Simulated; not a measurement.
# Zn2CaSb2Co, PBE: a self-consistent calculation at fixed positions

Program: an electronic-structure code (development build), plane waves with its own PAW datasets. The cell is a crystal's, with a point defect. It was generated, and needn't be a real material.

## Input

Lengths are in Å, energies in eV and positions fractional. Keys for the starting density, mixing and convergence are left out.

```yaml
crystal:
  lattice:
    - [4.686294, 0.056407, 0.013324]
    - [-2.294297, 3.881797, 0.05801]
    - [0.022393, 0.125508, 7.926908]
  atoms:
    - { symbol: Zn, position: [0.326435, 0.665614, 0.633379] }
    - { symbol: Zn, position: [0.689135, 0.366547, 0.38063] }
    - { symbol: Ca, position: [0.992069, 0.976267, 0.015124] }
    - { symbol: Sb, position: [0.322404, 0.651708, 0.243253] }
    - { symbol: Sb, position: [0.689993, 0.35344, 0.744753] }
    - { symbol: Co, position: [0.135015, 0.034546, 0.58006] }
kpoints:
  mp_grid: { grid: [5, 5, 3], shift: [0.5, 0.5, 0.5] }
magnetization:
  spin_polarized: false
scf:
  occupations: { method: fermi_dirac }
  lower_state_search: "off"
hamiltonian:
  pseudopotentials: { kind: paw }
  xc: pbe
basis:
  ecutwfc: 420
```

## Result

- Free energy: -26550.3163 eV per cell, -4425.0527 eV per atom (its zero depends on the PAW datasets)
- Energy extrapolated to zero smearing: -26550.2361 eV per cell
- Valence electrons: 81
- k-points at the start of the run: 38
- Spin: not polarised

Electrons near each atom are the smooth valence density's integral over a sphere (radii in Å: Zn 1.40, Ca 1.40, Sb 1.40, Co 1.39). The spheres may overlap, only waves up to 11 Å⁻¹ are summed, and the values aren't ionic charges.

| Atom | Electrons |
|---|---|
| Zn 1 | 11.32 |
| Zn 2 | 11.04 |
| Ca 3 | 8.36 |
| Sb 4 | 13.12 |
| Sb 5 | 13.12 |
| Co 6 | 16.41 |

Long-wave Fourier components of the smooth valence density, as its integral over the cell times exp(-iG·r), in electrons:

| h k l | d, Å | Re | Im |
|---|---|---|---|
| 0 0 1 | 7.924 | -21.0 | 7.65 |
| 1 0 0 | 4.062 | -0.64 | -9.76 |
| 1 -1 0 | 3.976 | -1.92 | -9.31 |
| 0 0 2 | 3.962 | -7.75 | -14.9 |
| 0 1 0 | 3.908 | -3.45 | -0.68 |
| 1 0 1 | 3.646 | 2.01 | 11.7 |
| 1 0 -1 | 3.584 | 5.38 | 4.18 |
| 1 -1 -1 | 3.571 | -7.20 | 4.48 |
| 0 1 1 | 3.550 | 9.30 | 10.1 |
| 1 -1 1 | 3.537 | 12.7 | 11.4 |
| 0 1 -1 | 3.461 | -5.07 | -2.51 |
| 1 0 2 | 2.867 | -6.30 | -10.3 |
| 0 1 2 | 2.828 | 32.5 | -13.6 |
| 1 -1 -2 | 2.824 | 10.8 | 2.11 |

This state isn't known to be the ground state.
